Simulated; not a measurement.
# Pd2Co2O4Rh, PBE: a self-consistent calculation at fixed positions

Program: an electronic-structure code (development build), plane waves with its own PAW datasets. The cell is a crystal's, with a point defect. It was generated, and needn't be a real material.

## Input

Lengths are in Å, energies in eV and positions fractional. Keys for the starting density, mixing and convergence are left out.

```yaml
crystal:
  lattice:
    - [4.576798, 2.620532, 0.039131]
    - [-1.550937, 2.664419, -0.058058]
    - [1.6274, 0.791845, 6.420681]
  atoms:
    - { symbol: Pd, position: [0.98294, 0.950846, 0.054114] }
    - { symbol: Pd, position: [0.493011, 0.467041, 0.017335] }
    - { symbol: Co, position: [0.001251, 0.485183, 0.490773] }
    - { symbol: Co, position: [0.50486, 0.037503, 0.515133] }
    - { symbol: O, position: [0.391538, 0.511037, 0.386578] }
    - { symbol: O, position: [0.890386, 0.988826, 0.325629] }
    - { symbol: O, position: [0.097075, 0.960772, 0.65587] }
    - { symbol: O, position: [0.620485, 0.500331, 0.670734] }
    - { symbol: Rh, position: [0.276245, 0.010037, 0.272856] }
kpoints:
  mp_grid: { grid: [4, 6, 3], shift: [0.5, 0.0, 0.5] }
magnetization:
  spin_polarized: false
scf:
  occupations: { method: fermi_dirac }
  lower_state_search: "off"
hamiltonian:
  pseudopotentials: { kind: paw }
  xc: pbe
basis:
  ecutwfc: 420
```

## Result

- Free energy: -32858.1451 eV per cell, -3650.9050 eV per atom (its zero depends on the PAW datasets)
- Energy extrapolated to zero smearing: -32858.0046 eV per cell
- Valence electrons: 111
- k-points at the start of the run: 36
- Spin: not polarised

Electrons near each atom are the smooth valence density's integral over a sphere (radii in Å: Pd 1.40, Co 1.39, O 0.95, Rh 1.40). The spheres may overlap, only waves up to 11 Å⁻¹ are summed, and the values aren't ionic charges.

| Atom | Electrons |
|---|---|
| Pd 1 | 17.72 |
| Pd 2 | 17.43 |
| Co 3 | 17.45 |
| Co 4 | 17.38 |
| O 5 | 5.88 |
| O 6 | 5.87 |
| O 7 | 5.53 |
| O 8 | 5.57 |
| Rh 9 | 17.69 |

Long-wave Fourier components of the smooth valence density, as its integral over the cell times exp(-iG·r), in electrons:

| h k l | d, Å | Re | Im |
|---|---|---|---|
| 0 0 1 | 6.404 | -14.6 | -20.5 |
| 1 0 0 | 5.066 | -1.93 | -12.1 |
| 1 0 1 | 4.651 | -12.8 | -0.64 |
| 1 0 -1 | 3.525 | 11.2 | 6.52 |
| 0 0 2 | 3.202 | 29.9 | -8.22 |
| 1 0 2 | 3.127 | 1.79 | 5.53 |
| 0 1 0 | 3.081 | 10.1 | -2.00 |
| 0 1 -1 | 2.818 | -1.09 | 15.8 |
| 0 1 1 | 2.736 | -1.00 | -7.54 |
| 1 1 0 | 2.637 | 7.15 | 0.40 |
| 1 -1 0 | 2.628 | 7.94 | -15.1 |
| 2 0 1 | 2.617 | 12.3 | 7.62 |
| 1 -1 1 | 2.598 | 34.6 | -5.09 |
| 1 1 1 | 2.541 | 33.5 | 3.18 |

This state isn't known to be the ground state.
